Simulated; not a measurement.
# HBa6Mg, r2SCAN: a self-consistent calculation at fixed positions

Program: an electronic-structure code (development build), plane waves with its own PAW datasets. The cell is a known structure type with other elements put in, then strained and with its atoms displaced. It was generated, and needn't be a real material.

## Input

Lengths are in Å, energies in eV and positions fractional. Keys for the starting density, mixing and convergence are left out.

```yaml
crystal:
  lattice:
    - [7.068496, -0.009542, 0.007904]
    - [-3.542511, 6.113967, 0.008518]
    - [0.012311, -4.060402, 6.077969]
  atoms:
    - { symbol: H, position: [0.990191, 0.991882, 0.989325] }
    - { symbol: Ba, position: [0.27639, 0.901936, 0.766909] }
    - { symbol: Ba, position: [0.855672, 0.135671, 0.777035] }
    - { symbol: Ba, position: [0.663295, 0.521977, 0.73981] }
    - { symbol: Ba, position: [0.718558, 0.085491, 0.214169] }
    - { symbol: Ba, position: [0.137039, 0.884737, 0.24034] }
    - { symbol: Ba, position: [0.369114, 0.471102, 0.227168] }
    - { symbol: Mg, position: [0.486215, 0.006898, 0.522417] }
kpoints:
  mp_grid: { grid: [3, 4, 3], shift: [0.0, 0.0, 0.5] }
magnetization:
  spin_polarized: false
scf:
  occupations: { method: fermi_dirac, width: 0.0147 }
  lower_state_search: "off"
hamiltonian:
  pseudopotentials: { kind: paw }
  xc: r2scan
basis:
  ecutwfc: 500
```

## Result

- Free energy: -37721.3869 eV per cell, -4715.1734 eV per atom (its zero depends on the PAW datasets)
- Energy extrapolated to zero smearing: -37721.3830 eV per cell
- Valence electrons: 71
- k-points at the start of the run: 19
- Spin: not polarised

Electrons near each atom are the smooth valence density's integral over a sphere (radii in Å: H 0.66, Ba 1.40, Mg 1.40). The spheres may overlap, only waves up to 11 Å⁻¹ are summed, and the values aren't ionic charges.

| Atom | Electrons |
|---|---|
| H 1 | 0.67 |
| Ba 2 | 7.57 |
| Ba 3 | 7.53 |
| Ba 4 | 7.53 |
| Ba 5 | 7.49 |
| Ba 6 | 7.51 |
| Ba 7 | 7.47 |
| Mg 8 | 9.74 |

Long-wave Fourier components of the smooth valence density, as its integral over the cell times exp(-iG·r), in electrons:

| h k l | d, Å | Re | Im |
|---|---|---|---|
| 0 0 1 | 6.086 | -3.31 | 1.52 |
| 1 -1 0 | 5.808 | -9.05 | -2.35 |
| 1 0 0 | 5.802 | -10.1 | 0.30 |
| 0 1 -1 | 5.786 | -5.56 | -1.15 |
| 0 1 0 | 5.087 | 16.8 | -0.77 |
| 1 -1 1 | 5.086 | 13.8 | -0.35 |
| 1 0 -1 | 5.069 | 17.1 | 1.37 |
| 1 0 1 | 3.664 | 3.46 | 0.51 |
| 1 -1 -1 | 3.660 | 3.90 | 5.22 |
| 0 1 -2 | 3.650 | 4.19 | 0.18 |
| 2 -1 0 | 3.534 | -2.92 | 0.74 |
| 1 -2 1 | 3.533 | -2.24 | -0.07 |
| 1 1 -1 | 3.525 | -4.52 | 2.92 |
| 0 1 1 | 3.140 | -4.98 | 0.26 |

This state isn't known to be the ground state.
